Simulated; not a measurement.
# Ba2N, PBE: a self-consistent calculation at fixed positions

Program: an electronic-structure code (development build), plane waves with its own PAW datasets. The cell is a slab in vacuum. It was generated, and needn't be a real material.

## Input

Lengths are in Å, energies in eV and positions fractional. Keys for the starting density, mixing and convergence are left out.

```yaml
crystal:
  lattice:
    - [8.649433, 0.0, 0.0]
    - [0.003732, 4.059133, 0.0]
    - [0.0, 0.0, 14.68800424]
  atoms:
    - { symbol: Ba, position: [0.322061, 0.75268, 0.51253042] }
    - { symbol: Ba, position: [0.890921, 0.734553, 0.48746959] }
    - { symbol: "N", position: [0.107516, 0.25614, 0.48799667] }
kpoints:
  mp_grid: { grid: [2, 5, 1], shift: [0.5, 0.5, 0.0] }
magnetization:
  spin_polarized: false
scf:
  occupations: { method: fermi_dirac }
hamiltonian:
  pseudopotentials: { kind: paw }
  xc: pbe
basis:
  ecutwfc: 420
efield:
  axis: 3
  dipole_correction: true
```

## Result

- Free energy: -12282.7963 eV per cell, -4094.2654 eV per atom (its zero depends on the PAW datasets)
- Energy extrapolated to zero smearing: -12282.7707 eV per cell
- Valence electrons: 25
- k-points at the start of the run: 5
- Spin: not polarised

Electrons near each atom are the smooth valence density's integral over a sphere (radii in Å: Ba 1.40, N 1.02). The spheres may overlap, only waves up to 11 Å⁻¹ are summed, and the values aren't ionic charges.

| Atom | Electrons |
|---|---|
| Ba 1 | 7.36 |
| Ba 2 | 7.36 |
| N 3 | 4.52 |

Long-wave Fourier components of the smooth valence density, as its integral over the cell times exp(-iG·r), in electrons:

| h k l | d, Å | Re | Im |
|---|---|---|---|
| 0 0 1 | 14.688 | -23.8 | -0.39 |
| 1 0 0 | 8.649 | 6.81 | -5.43 |
| 1 0 1 | 7.453 | -5.96 | 4.22 |
| 1 0 -1 | 7.453 | -7.27 | 6.33 |
| 0 0 2 | 7.344 | 20.9 | 0.75 |
| 1 0 2 | 5.598 | 4.88 | -2.91 |
| 1 0 -2 | 5.598 | 7.19 | -6.69 |
| 0 0 3 | 4.896 | -17.0 | -1.02 |
| 2 0 0 | 4.325 | -1.28 | 5.13 |
| 1 0 3 | 4.261 | -3.77 | 1.72 |
| 1 0 -3 | 4.261 | -6.57 | 6.50 |
| 2 0 1 | 4.149 | 0.98 | -5.31 |
| 2 0 -1 | 4.149 | 1.47 | -4.52 |
| 0 1 0 | 4.059 | -0.58 | 5.85 |

This state isn't known to be the ground state.
